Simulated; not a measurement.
# Cs3AlF6, r2SCAN: a self-consistent calculation at fixed positions

Program: an electronic-structure code (development build), plane waves with its own PAW datasets. The cell is disordered. It was generated, and needn't be a real material.

## Input

Lengths are in Å, energies in eV and positions fractional. Keys for the starting density, mixing and convergence are left out.

```yaml
crystal:
  lattice:
    - [5.606424, 0.054956, 0.001476]
    - [-0.915062, 7.429374, 1.296166]
    - [0.027808, -0.118572, 5.483586]
  atoms:
    - { symbol: Cs, position: [0.529433, 0.572229, 0.010678] }
    - { symbol: Cs, position: [0.349305, 0.042299, 0.205782] }
    - { symbol: Cs, position: [0.026732, 0.405245, 0.544545] }
    - { symbol: Al, position: [0.113634, 0.792428, 0.736792] }
    - { symbol: F, position: [0.034917, 0.047491, 0.795019] }
    - { symbol: F, position: [0.717711, 0.683304, 0.518633] }
    - { symbol: F, position: [0.776561, 0.870523, 0.302616] }
    - { symbol: F, position: [0.767773, 0.908748, 0.775954] }
    - { symbol: F, position: [0.821447, 0.073657, 0.404375] }
    - { symbol: F, position: [0.021195, 0.683472, 0.105791] }
kpoints:
  mp_grid: { grid: [3, 3, 4], shift: [0.0, 0.5, 0.5] }
magnetization:
  spin_polarized: false
scf:
  occupations: { method: fermi_dirac, width: 0.0135 }
  lower_state_search: "off"
hamiltonian:
  pseudopotentials: { kind: paw }
  xc: r2scan
basis:
  ecutwfc: 500
```

## Result

- Free energy: -22453.1453 eV per cell, -2245.3145 eV per atom (its zero depends on the PAW datasets)
- Energy extrapolated to zero smearing: -22453.1410 eV per cell
- Valence electrons: 72
- k-points at the start of the run: 18
- Spin: not polarised

Electrons near each atom are the smooth valence density's integral over a sphere (radii in Å: Cs 1.40, Al 1.40, F 0.96). The spheres may overlap, only waves up to 11 Å⁻¹ are summed, and the values aren't ionic charges.

| Atom | Electrons |
|---|---|
| Cs 1 | 6.70 |
| Cs 2 | 6.69 |
| Cs 3 | 6.70 |
| Al 4 | 1.83 |
| F 5 | 6.70 |
| F 6 | 6.65 |
| F 7 | 6.57 |
| F 8 | 6.67 |
| F 9 | 6.61 |
| F 10 | 6.70 |

Long-wave Fourier components of the smooth valence density, as its integral over the cell times exp(-iG·r), in electrons:

| h k l | d, Å | Re | Im |
|---|---|---|---|
| 0 1 0 | 7.464 | 12.7 | 15.6 |
| 1 0 0 | 5.571 | 14.1 | 17.1 |
| 0 0 1 | 5.423 | -4.29 | -3.26 |
| 0 1 1 | 4.739 | 0.17 | 4.06 |
| 1 -1 0 | 4.728 | 17.2 | 7.64 |
| 1 1 0 | 4.241 | -6.40 | 6.09 |
| 0 1 -1 | 4.104 | -4.50 | 3.86 |
| 1 0 1 | 3.929 | -3.97 | -6.99 |
| 1 0 -1 | 3.844 | -4.37 | -16.4 |
| 0 2 0 | 3.732 | 9.85 | -7.31 |
| 1 -1 -1 | 3.707 | 4.86 | -18.1 |
| 1 1 1 | 3.520 | 13.0 | 7.96 |
| 1 -1 1 | 3.436 | -6.36 | -2.91 |
| 0 2 1 | 3.316 | -2.94 | 0.17 |

This state isn't known to be the ground state.
